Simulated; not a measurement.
# B6Ho3, a composed functional: a self-consistent calculation at fixed positions

Program: an electronic-structure code (development build), plane waves with its own PAW datasets. The cell is a slab in vacuum. It was generated, and needn't be a real material.

## Input

Lengths are in Å, energies in eV and positions fractional. Keys for the starting density, mixing and convergence are left out.

```yaml
crystal:
  lattice:
    - [3.229789, 0.0, 0.0]
    - [0.090901, 3.681338, 0.0]
    - [0.0, 0.0, 17.903664]
  atoms:
    - { symbol: B, position: [0.597584, 0.521528, 0.022161] }
    - { symbol: B, position: [0.988805, 0.518307, 0.18378] }
    - { symbol: B, position: [0.504964, 0.541997, 0.343847] }
    - { symbol: B, position: [0.043748, 0.51148, 0.08343] }
    - { symbol: B, position: [0.546286, 0.490781, 0.238222] }
    - { symbol: B, position: [0.97348, 0.560954, 0.397523] }
    - { symbol: Ho, position: [0.568495, 0.998443, 0.131833] }
    - { symbol: Ho, position: [0.016174, 0.042333, 0.298136] }
    - { symbol: Ho, position: [0.490832, 0.012371, 0.444151] }
kpoints:
  mp_grid: { grid: [6, 5, 1], shift: [0.0, 0.0, 0.0] }
magnetization:
  spin_polarized: false
scf:
  occupations: { method: fermi_dirac, width: 0.0181 }
  lower_state_search: standard
hamiltonian:
  pseudopotentials: { kind: paw }
  xc: { exchange: r2scan, correlation: pbe }
basis:
  ecutwfc: 500
```

## Result

- Free energy: -34916.4748 eV per cell, -3879.6083 eV per atom (its zero depends on the PAW datasets)
- Energy extrapolated to zero smearing: -34916.4513 eV per cell
- Valence electrons: 81
- k-points at the start of the run: 16
- Spin: not polarised

Electrons near each atom are the smooth valence density's integral over a sphere (radii in Å: B 1.15, Ho 1.40). The spheres may overlap, only waves up to 11 Å⁻¹ are summed, and the values aren't ionic charges.

| Atom | Electrons |
|---|---|
| B 1 | 2.37 |
| B 2 | 3.13 |
| B 3 | 3.14 |
| B 4 | 2.96 |
| B 5 | 3.06 |
| B 6 | 3.03 |
| Ho 7 | 19.17 |
| Ho 8 | 19.24 |
| Ho 9 | 19.13 |

Long-wave Fourier components of the smooth valence density, as the integral over the cell of the density times exp(-iG·r), in electrons:

| h k l | d, Å | Re | Im |
|---|---|---|---|
| 0 0 1 | 17.904 | -8.66 | -53.8 |
| 0 0 2 | 8.952 | -3.77 | 4.08 |
| 0 0 3 | 5.968 | -6.43 | -19.1 |
| 0 0 4 | 4.476 | -8.77 | 3.38 |
| 0 1 0 | 3.681 | 34.6 | -3.36 |
| 0 1 1 | 3.606 | -12.9 | -21.4 |
| 0 1 -1 | 3.606 | -6.74 | 25.3 |
| 0 0 5 | 3.581 | -16.9 | -4.04 |
| 0 1 2 | 3.405 | 1.15 | 5.97 |
| 0 1 -2 | 3.405 | -3.53 | -0.78 |
| 1 0 0 | 3.229 | -12.3 | 4.98 |
| 1 0 1 | 3.178 | 4.04 | 6.14 |
| 1 0 -1 | 3.178 | -2.75 | 4.61 |
| 0 1 3 | 3.133 | -6.16 | -12.5 |

This state isn't known to be the ground state. Spin polarisation was switched off, and a magnetic state may lie much lower.
